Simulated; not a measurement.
# Ni4P2O8, PBE +U: a self-consistent calculation at fixed positions

Program: an electronic-structure code (development build), plane waves with its own PAW datasets. The cell is a known structure type with other elements put in, at an estimated volume. It was generated, and needn't be a real material.

## Input

Lengths are in Å, energies in eV and positions fractional. Keys for the starting density, mixing and convergence are left out.

```yaml
crystal:
  lattice:
    - [0.0, 4.08423031, 4.08423031]
    - [4.08423031, 0.0, 4.08423031]
    - [4.08423031, 4.08423031, 0.0]
  atoms:
    - { symbol: Ni, position: [0.625, 0.625, 0.625], spin: 2.0 }
    - { symbol: Ni, position: [0.125, 0.625, 0.625], spin: 2.0 }
    - { symbol: Ni, position: [0.625, 0.625, 0.125], spin: 2.0 }
    - { symbol: Ni, position: [0.625, 0.125, 0.625], spin: 2.0 }
    - { symbol: P, position: [0.0, 0.0, 0.0] }
    - { symbol: P, position: [0.25, 0.25, 0.25] }
    - { symbol: O, position: [0.3658, 0.3658, 0.3658] }
    - { symbol: O, position: [0.3474, 0.8842, 0.8842] }
    - { symbol: O, position: [0.3658, 0.3658, 0.9026] }
    - { symbol: O, position: [0.8842, 0.3474, 0.8842] }
    - { symbol: O, position: [0.9026, 0.3658, 0.3658] }
    - { symbol: O, position: [0.8842, 0.8842, 0.8842] }
    - { symbol: O, position: [0.3658, 0.9026, 0.3658] }
    - { symbol: O, position: [0.8842, 0.8842, 0.3474] }
kpoints:
  mp_grid: { grid: [4, 4, 4], shift: [0.0, 0.0, 0.0] }
magnetization:
  spin_polarized: true
scf:
  occupations: { method: fermi_dirac, width: 0.0676 }
hamiltonian:
  pseudopotentials: { kind: paw }
  xc: pbe
  hubbard:
    projectors: all-electron-ortho-atomic
    sites: [{ species: Ni, l: d, u_eff: 1.03 }]
basis:
  ecutwfc: 420
```

## Result

- Free energy: -29404.8741 eV per cell, -2100.3482 eV per atom (its zero depends on the PAW datasets)
- Energy extrapolated to zero smearing: -29404.8063 eV per cell
- Valence electrons: 130
- k-points at the start of the run: 8
- Spin: collinear
- Total spin moment of the cell: about 6.0 μB

Electrons near each atom are the smooth valence density's integral over a sphere (radii in Å: Ni 1.38, P 1.39, O 0.95). The spheres may overlap, only waves up to 11 Å⁻¹ are summed, and the values aren't ionic charges. The spin moments are the program's own, from other spheres that don't overlap.

| Atom | Electrons | Spin moment, μB |
|---|---|---|
| Ni 1 | 17.56 | 1.30 |
| Ni 2 | 17.56 | 1.30 |
| Ni 3 | 17.56 | 1.30 |
| Ni 4 | 17.56 | 1.30 |
| P 5 | 7.88 | 0.00 |
| P 6 | 7.88 | 0.00 |
| O 7 | 5.80 | 0.08 |
| O 8 | 5.80 | 0.08 |
| O 9 | 5.80 | 0.08 |
| O 10 | 5.80 | 0.08 |
| O 11 | 5.80 | 0.08 |
| O 12 | 5.80 | 0.08 |
| O 13 | 5.80 | 0.08 |
| O 14 | 5.80 | 0.08 |

Long-wave Fourier components of the smooth valence density, as its integral over the cell times exp(-iG·r), in electrons:

| h k l | d, Å | Re | Im |
|---|---|---|---|
| 0 0 1 | 4.716 | -16.7 | 16.7 |
| 0 1 0 | 4.716 | -16.7 | 16.7 |
| 1 0 0 | 4.716 | -16.7 | 16.7 |
| 1 1 1 | 4.716 | -16.7 | -16.7 |
| 0 1 -1 | 2.888 | 3.13 | 0.00 |
| 1 0 -1 | 2.888 | 3.13 | 0.00 |
| 1 1 2 | 2.888 | 3.13 | 0.00 |
| 1 2 1 | 2.888 | 3.13 | 0.00 |
| 1 -1 0 | 2.888 | 3.13 | 0.00 |
| 2 1 1 | 2.888 | 3.13 | 0.00 |
| 0 1 2 | 2.463 | 18.8 | 18.8 |
| 0 2 1 | 2.463 | 18.8 | 18.8 |
| 1 0 2 | 2.463 | 18.8 | 18.8 |
| 1 1 -1 | 2.463 | 18.8 | -18.8 |

This state isn't known to be the ground state.
